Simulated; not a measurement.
# Ga8Ge8Li8, a composed functional: a self-consistent calculation at fixed positions

Program: an electronic-structure code (development build), plane waves with its own PAW datasets. The cell is strained, with displaced atoms. It was generated, and needn't be a real material.

## Input

Lengths are in Å, energies in eV and positions fractional. Keys for the starting density, mixing and convergence are left out.

```yaml
crystal:
  lattice:
    - [4.262663, -0.046074, -6.99176]
    - [-4.338433, 7.29163, 0.002482]
    - [4.261387, -0.042154, 6.990975]
  atoms:
    - { symbol: Ga, position: [0.123834, 0.339564, 0.191508] }
    - { symbol: Ga, position: [0.166987, 0.832949, 0.221249] }
    - { symbol: Ga, position: [0.619558, 0.293466, 0.702497] }
    - { symbol: Ga, position: [0.664148, 0.809872, 0.697068] }
    - { symbol: Ga, position: [0.034531, 0.165171, 0.609887] }
    - { symbol: Ga, position: [0.081918, 0.64593, 0.595853] }
    - { symbol: Ga, position: [0.577221, 0.190932, 0.137395] }
    - { symbol: Ga, position: [0.565389, 0.661835, 0.121946] }
    - { symbol: Ge, position: [0.502056, 0.357414, 0.937758] }
    - { symbol: Ge, position: [0.445377, 0.850446, 0.875422] }
    - { symbol: Ge, position: [0.913137, 0.324017, 0.381325] }
    - { symbol: Ge, position: [0.943544, 0.846329, 0.378385] }
    - { symbol: Ge, position: [0.319168, 0.156574, 0.248523] }
    - { symbol: Ge, position: [0.322791, 0.675856, 0.308198] }
    - { symbol: Ge, position: [0.86239, 0.157287, 0.799476] }
    - { symbol: Ge, position: [0.860063, 0.669807, 0.818314] }
    - { symbol: Li, position: [0.388163, 0.983211, 0.65255] }
    - { symbol: Li, position: [0.373311, 0.516555, 0.604621] }
    - { symbol: Li, position: [0.861366, 0.991901, 0.122899] }
    - { symbol: Li, position: [0.889479, 0.520571, 0.132005] }
    - { symbol: Li, position: [0.130371, 0.007358, 0.888846] }
    - { symbol: Li, position: [0.128176, 0.48877, 0.878485] }
    - { symbol: Li, position: [0.642883, 0.025237, 0.372534] }
    - { symbol: Li, position: [0.629071, 0.50783, 0.386471] }
kpoints:
  mp_grid: { grid: [3, 3, 3], shift: [0.5, 0.0, 0.5] }
magnetization:
  spin_polarized: false
scf:
  occupations: { method: fermi_dirac }
  lower_state_search: "off"
hamiltonian:
  pseudopotentials: { kind: paw }
  xc: { exchange: pbe, correlation: lda }
basis:
  ecutwfc: 420
```

## Result

- Free energy: -66845.5598 eV per cell, -2785.2317 eV per atom (its zero depends on the PAW datasets)
- Energy extrapolated to zero smearing: -66845.4819 eV per cell
- Valence electrons: 240
- k-points at the start of the run: 14
- Spin: not polarised

Electrons near each atom are the smooth valence density's integral over a sphere (radii in Å: Ga 1.40, Ge 1.40, Li 1.40). The spheres may overlap, only waves up to 11 Å⁻¹ are summed, and the values aren't ionic charges.

| Atom | Electrons |
|---|---|
| Ga 1 | 12.18 |
| Ga 2 | 12.38 |
| Ga 3 | 12.03 |
| Ga 4 | 12.21 |
| Ga 5 | 12.15 |
| Ga 6 | 12.08 |
| Ga 7 | 12.39 |
| Ga 8 | 12.12 |
| Ge 9 | 13.11 |
| Ge 10 | 13.05 |
| Ge 11 | 13.28 |
| Ge 12 | 13.06 |
| Ge 13 | 13.03 |
| Ge 14 | 13.24 |
| Ge 15 | 13.14 |
| Ge 16 | 13.01 |
| Li 17 | 2.78 |
| Li 18 | 2.58 |
| Li 19 | 2.63 |
| Li 20 | 2.77 |
| Li 21 | 2.69 |
| Li 22 | 2.57 |
| Li 23 | 2.68 |
| Li 24 | 2.56 |

Long-wave Fourier components of the smooth valence density, as the integral over the cell of the density times exp(-iG·r), in electrons:

| h k l | d, Å | Re | Im |
|---|---|---|---|
| 0 1 0 | 7.246 | 0.94 | -0.72 |
| 1 0 -1 | 6.991 | 0.16 | 5.49 |
| 1 -1 0 | 6.552 | -7.03 | 0.09 |
| 0 1 -1 | 6.549 | 0.48 | -8.57 |
| 0 0 1 | 6.458 | 3.59 | -7.74 |
| 1 0 0 | 6.457 | 3.68 | 5.24 |
| 1 -1 -1 | 5.033 | 12.7 | -10.1 |
| 1 1 -1 | 5.030 | -4.22 | 1.47 |
| 1 -1 1 | 4.261 | 0.58 | -8.38 |
| 1 -2 0 | 4.059 | 4.43 | -2.64 |
| 0 2 -1 | 4.058 | -3.55 | 2.45 |
| 0 1 1 | 3.993 | -4.89 | -2.54 |
| 1 1 0 | 3.992 | 10.9 | -1.14 |
| 2 -1 -1 | 3.947 | 9.01 | -4.89 |

This state isn't known to be the ground state.
